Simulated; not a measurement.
# Te4Ni4Lu14, r2SCAN: a self-consistent calculation at fixed positions

Program: an electronic-structure code (development build), plane waves with its own PAW datasets. The cell is strained, with displaced atoms. It was generated, and needn't be a real material.

## Input

Lengths are in Å, energies in eV and positions fractional. Keys for the starting density, mixing and convergence are left out.

```yaml
crystal:
  lattice:
    - [-1.933668, 7.99437, 4.800449]
    - [7.157388, -0.13809, -0.01282]
    - [1.660773, 7.6443, -4.348303]
  atoms:
    - { symbol: Te, position: [0.338901, 0.166185, 0.663421] }
    - { symbol: Te, position: [0.336825, 0.668823, 0.658938] }
    - { symbol: Ni, position: [0.307965, 0.033118, 0.170086] }
    - { symbol: Ni, position: [0.300133, 0.539621, 0.168153] }
    - { symbol: Ni, position: [0.838901, 0.041372, 0.697292] }
    - { symbol: Ni, position: [0.828559, 0.53035, 0.692027] }
    - { symbol: Te, position: [0.733313, 0.118075, 0.261848] }
    - { symbol: Te, position: [0.729525, 0.611418, 0.265784] }
    - { symbol: Lu, position: [0.087286, 0.38137, 0.617264] }
    - { symbol: Lu, position: [0.081955, 0.85642, 0.634114] }
    - { symbol: Lu, position: [0.378414, 0.370547, 0.909076] }
    - { symbol: Lu, position: [0.370994, 0.862572, 0.912965] }
    - { symbol: Lu, position: [0.000244, 0.997142, 0.998873] }
    - { symbol: Lu, position: [0.001842, 0.499226, 0.998961] }
    - { symbol: Lu, position: [0.72132, 0.291304, 0.547367] }
    - { symbol: Lu, position: [0.718357, 0.797423, 0.547047] }
    - { symbol: Lu, position: [0.44609, 0.292106, 0.288294] }
    - { symbol: Lu, position: [0.440928, 0.789193, 0.280345] }
    - { symbol: Lu, position: [0.693367, 0.182388, 0.937959] }
    - { symbol: Lu, position: [0.688932, 0.689225, 0.938771] }
    - { symbol: Lu, position: [0.06825, 0.19224, 0.306825] }
    - { symbol: Lu, position: [0.059536, 0.68505, 0.311643] }
kpoints:
  mp_grid: { grid: [3, 3, 3], shift: [0.0, 0.0, 0.0] }
magnetization:
  spin_polarized: false
scf:
  occupations: { method: methfessel_paxton, width: 0.0906 }
  lower_state_search: "off"
hamiltonian:
  pseudopotentials: { kind: paw }
  xc: r2scan
basis:
  ecutwfc: 500
```

## Result

- Free energy: -257786.5189 eV per cell, -11717.5690 eV per atom (its zero depends on the PAW datasets)
- Energy extrapolated to zero smearing: -257786.5178 eV per cell
- Valence electrons: 486
- k-points at the start of the run: 14
- Spin: not polarised

Electrons near each atom are the smooth valence density's integral over a sphere (radii in Å: Te 1.40, Ni 1.38, Lu 1.40). The spheres may overlap, only waves up to 11 Å⁻¹ are summed, and the values aren't ionic charges.

| Atom | Electrons |
|---|---|
| Te 1 | 14.38 |
| Te 2 | 14.38 |
| Ni 3 | 17.81 |
| Ni 4 | 17.86 |
| Ni 5 | 17.83 |
| Ni 6 | 17.84 |
| Te 7 | 14.37 |
| Te 8 | 14.36 |
| Lu 9 | 22.90 |
| Lu 10 | 22.87 |
| Lu 11 | 22.90 |
| Lu 12 | 22.94 |
| Lu 13 | 22.82 |
| Lu 14 | 22.84 |
| Lu 15 | 22.96 |
| Lu 16 | 22.91 |
| Lu 17 | 22.93 |
| Lu 18 | 22.99 |
| Lu 19 | 23.00 |
| Lu 20 | 22.98 |
| Lu 21 | 22.96 |
| Lu 22 | 22.97 |

Long-wave Fourier components of the smooth valence density, as the integral over the cell of the density times exp(-iG·r), in electrons:

| h k l | d, Å | Re | Im |
|---|---|---|---|
| 1 0 0 | 8.094 | 14.7 | -0.71 |
| 1 0 1 | 7.805 | -61.0 | 1.40 |
| 0 0 1 | 7.684 | 12.2 | -1.60 |
| 0 1 0 | 6.657 | -3.39 | 2.56 |
| 1 -1 0 | 6.257 | -5.48 | 1.63 |
| 0 1 1 | 6.010 | 2.39 | 2.62 |
| 1 -1 1 | 5.096 | 3.06 | 1.40 |
| 1 1 1 | 5.034 | 0.63 | 1.14 |
| 2 0 1 | 4.641 | 4.11 | -1.51 |
| 1 -1 -1 | 4.640 | 0.74 | 1.29 |
| 1 0 -1 | 4.565 | 11.0 | -40.3 |
| 1 1 0 | 4.467 | 1.76 | 3.22 |
| 0 1 -1 | 4.414 | 5.53 | 1.34 |
| 1 0 2 | 4.409 | 7.17 | 5.35 |

This state isn't known to be the ground state. Spin polarisation was switched off, and a magnetic state may lie much lower.
